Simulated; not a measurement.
# Ni4Cl8, PBE: a self-consistent calculation at fixed positions

Program: an electronic-structure code (development build), plane waves with its own PAW datasets. The cell is a known structure type with other elements put in, then strained and with its atoms displaced. It was generated, and needn't be a real material.

## Input

Lengths are in Å, energies in eV and positions fractional. Keys for the starting density, mixing and convergence are left out.

```yaml
crystal:
  lattice:
    - [0.002876, 5.565537, 0.020073]
    - [5.803322, -2.779732, 0.003025]
    - [1.894046, -0.03162, -8.999253]
  atoms:
    - { symbol: Ni, position: [0.036618, 0.516216, 0.492315] }
    - { symbol: Ni, position: [0.535495, 0.518546, 0.972179] }
    - { symbol: Ni, position: [0.284193, 0.070689, 0.761115] }
    - { symbol: Ni, position: [0.785673, 0.965254, 0.264827] }
    - { symbol: Cl, position: [0.785122, 0.11612, 0.575979] }
    - { symbol: Cl, position: [0.685071, 0.865754, 0.906867] }
    - { symbol: Cl, position: [0.181085, 0.849081, 0.455794] }
    - { symbol: Cl, position: [0.383045, 0.118145, 0.093939] }
    - { symbol: Cl, position: [0.748718, 0.593462, 0.604229] }
    - { symbol: Cl, position: [0.179571, 0.462871, 0.859567] }
    - { symbol: Cl, position: [0.315847, 0.464637, 0.329463] }
    - { symbol: Cl, position: [0.838117, 0.518412, 0.153226] }
kpoints:
  mp_grid: { grid: [4, 3, 2], shift: [0.0, 0.0, 0.0] }
magnetization:
  spin_polarized: false
scf:
  occupations: { method: fermi_dirac }
  lower_state_search: "off"
hamiltonian:
  pseudopotentials: { kind: paw }
  xc: pbe
basis:
  ecutwfc: 420
```

## Result

- Free energy: -31992.2376 eV per cell, -2666.0198 eV per atom (its zero depends on the PAW datasets)
- Energy extrapolated to zero smearing: -31991.7847 eV per cell
- Valence electrons: 128
- k-points at the start of the run: 14
- Spin: not polarised

Electrons near each atom are the smooth valence density's integral over a sphere (radii in Å: Ni 1.38, Cl 1.28). The spheres may overlap, only waves up to 11 Å⁻¹ are summed, and the values aren't ionic charges.

| Atom | Electrons |
|---|---|
| Ni 1 | 18.07 |
| Ni 2 | 17.85 |
| Ni 3 | 16.59 |
| Ni 4 | 16.57 |
| Cl 5 | 6.12 |
| Cl 6 | 6.30 |
| Cl 7 | 6.44 |
| Cl 8 | 6.09 |
| Cl 9 | 6.17 |
| Cl 10 | 6.17 |
| Cl 11 | 6.11 |
| Cl 12 | 6.09 |

Long-wave Fourier components of the smooth valence density, as its integral over the cell times exp(-iG·r), in electrons:

| h k l | d, Å | Re | Im |
|---|---|---|---|
| 0 0 1 | 9.003 | -2.23 | 1.27 |
| 0 1 0 | 5.683 | -8.06 | 2.57 |
| 0 1 1 | 5.320 | 6.40 | -3.58 |
| 1 0 0 | 5.003 | 0.34 | 1.72 |
| 1 -1 0 | 4.994 | 9.73 | -0.92 |
| 1 -1 -1 | 4.556 | 11.6 | -5.55 |
| 1 0 1 | 4.537 | -13.4 | -4.67 |
| 0 0 2 | 4.502 | 6.64 | 9.90 |
| 0 1 -1 | 4.417 | -7.81 | -3.08 |
| 1 0 -1 | 4.227 | -54.8 | 11.0 |
| 1 -1 1 | 4.199 | 49.1 | -2.76 |
| 0 1 2 | 3.941 | -51.8 | 5.22 |
| 1 -1 -2 | 3.516 | 4.03 | -10.2 |
| 1 0 2 | 3.494 | 12.8 | -1.44 |

This state isn't known to be the ground state.
